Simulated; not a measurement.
# Al2Th, a composed functional: a self-consistent calculation at fixed positions

Program: an electronic-structure code (development build), plane waves with its own PAW datasets. The cell is strained, with displaced atoms. It was generated, and needn't be a real material.

## Input

Lengths are in Å, energies in eV and positions fractional. Keys for the starting density, mixing and convergence are left out.

```yaml
crystal:
  lattice:
    - [4.399134, 0.170173, 0.0528]
    - [-2.052192, 3.589012, -0.086364]
    - [0.050081, -0.065674, 4.089837]
  atoms:
    - { symbol: Al, position: [0.34778, 0.630498, 0.492002] }
    - { symbol: Al, position: [0.634283, 0.328738, 0.493631] }
    - { symbol: Th, position: [0.969742, 0.002068, 0.983184] }
kpoints:
  mp_grid: { grid: [5, 5, 5], shift: [0.0, 0.5, 0.0] }
magnetization:
  spin_polarized: false
scf:
  occupations: { method: fermi_dirac, width: 0.0113 }
  lower_state_search: "off"
hamiltonian:
  pseudopotentials: { kind: paw }
  xc: { exchange: r2scan, correlation: pbe }
basis:
  ecutwfc: 500
```

## Result

- Free energy: -14323.8360 eV per cell, -4774.6120 eV per atom (its zero depends on the PAW datasets)
- Energy extrapolated to zero smearing: -14323.8360 eV per cell
- Valence electrons: 18
- k-points at the start of the run: 63
- Spin: not polarised

Electrons near each atom are the smooth valence density's integral over a sphere (radii in Å: Al 1.40, Th 1.40). The spheres may overlap, only waves up to 11 Å⁻¹ are summed, and the values aren't ionic charges.

| Atom | Electrons |
|---|---|
| Al 1 | 2.45 |
| Al 2 | 2.46 |
| Th 3 | 8.49 |

Long-wave Fourier components of the smooth valence density, as the integral over the cell of the density times exp(-iG·r), in electrons:

| h k l | d, Å | Re | Im |
|---|---|---|---|
| 0 0 1 | 4.087 | 3.61 | 0.55 |
| 1 0 0 | 3.903 | 4.19 | 1.03 |
| 0 1 0 | 3.664 | 4.07 | -0.24 |
| 1 -1 0 | 3.639 | 4.65 | 1.11 |
| 1 0 1 | 2.830 | 3.62 | 0.97 |
| 1 0 -1 | 2.815 | 3.70 | 0.26 |
| 0 1 -1 | 2.775 | 3.48 | -0.31 |
| 1 -1 1 | 2.772 | 3.06 | 0.92 |
| 0 1 1 | 2.683 | 3.13 | 0.33 |
| 1 -1 -1 | 2.667 | 2.83 | 0.24 |
| 1 1 0 | 2.210 | 1.43 | 0.26 |
| 2 -1 0 | 2.194 | 1.24 | 0.60 |
| 1 -2 0 | 2.066 | 0.85 | 0.34 |
| 0 0 2 | 2.044 | 0.87 | 0.22 |

This state isn't known to be the ground state.
